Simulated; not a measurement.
# La2Zn2Si2, PBE: a self-consistent calculation at fixed positions

Program: an electronic-structure code (development build), plane waves with its own PAW datasets. The cell is a known structure type with other elements put in, then strained and with its atoms displaced. It was generated, and needn't be a real material.

## Input

Lengths are in Å, energies in eV and positions fractional. Keys for the starting density, mixing and convergence are left out.

```yaml
crystal:
  lattice:
    - [4.298229, 0.058645, -0.019998]
    - [-2.098326, 3.687405, -0.000651]
    - [-0.038232, -0.023511, 8.388256]
  atoms:
    - { symbol: La, position: [0.024154, 0.002421, 0.992023] }
    - { symbol: La, position: [0.030741, 0.009754, 0.508901] }
    - { symbol: Zn, position: [0.315063, 0.626189, 0.263794] }
    - { symbol: Zn, position: [0.626329, 0.33465, 0.72173] }
    - { symbol: Si, position: [0.315515, 0.621807, 0.74777] }
    - { symbol: Si, position: [0.693987, 0.408383, 0.251285] }
kpoints:
  mp_grid: { grid: [5, 5, 2], shift: [0.5, 0.5, 0.0] }
magnetization:
  spin_polarized: false
scf:
  occupations: { method: gaussian, width: 0.0893 }
  lower_state_search: "off"
hamiltonian:
  pseudopotentials: { kind: paw }
  xc: pbe
basis:
  ecutwfc: 420
```

## Result

- Free energy: -20412.6242 eV per cell, -3402.1040 eV per atom (its zero depends on the PAW datasets)
- Energy extrapolated to zero smearing: -20412.6114 eV per cell
- Valence electrons: 54
- k-points at the start of the run: 26
- Spin: not polarised

Electrons near each atom are the smooth valence density's integral over a sphere (radii in Å: La 1.40, Zn 1.40, Si 1.40). The spheres may overlap, only waves up to 11 Å⁻¹ are summed, and the values aren't ionic charges.

| Atom | Electrons |
|---|---|
| La 1 | 8.19 |
| La 2 | 8.28 |
| Zn 3 | 11.53 |
| Zn 4 | 11.57 |
| Si 5 | 3.46 |
| Si 6 | 3.39 |

Long-wave Fourier components of the smooth valence density, as its integral over the cell times exp(-iG·r), in electrons:

| h k l | d, Å | Re | Im |
|---|---|---|---|
| 0 0 1 | 8.388 | -3.10 | 0.86 |
| 0 0 2 | 4.194 | -10.7 | -1.84 |
| 1 0 0 | 3.765 | -0.84 | -3.82 |
| 0 1 0 | 3.716 | -3.31 | -1.54 |
| 1 -1 0 | 3.677 | 3.79 | -1.88 |
| 1 0 -1 | 3.448 | 13.1 | 2.01 |
| 1 0 1 | 3.421 | -10.1 | -2.46 |
| 0 1 -1 | 3.404 | -10.8 | -1.43 |
| 0 1 1 | 3.390 | 13.5 | 3.53 |
| 1 -1 -1 | 3.374 | -13.3 | -0.58 |
| 1 -1 1 | 3.361 | 14.7 | 2.18 |
| 1 0 -2 | 2.817 | 12.8 | -0.68 |
| 0 0 3 | 2.796 | 6.22 | 1.97 |
| 0 1 -2 | 2.789 | 21.0 | 0.05 |

This state isn't known to be the ground state.
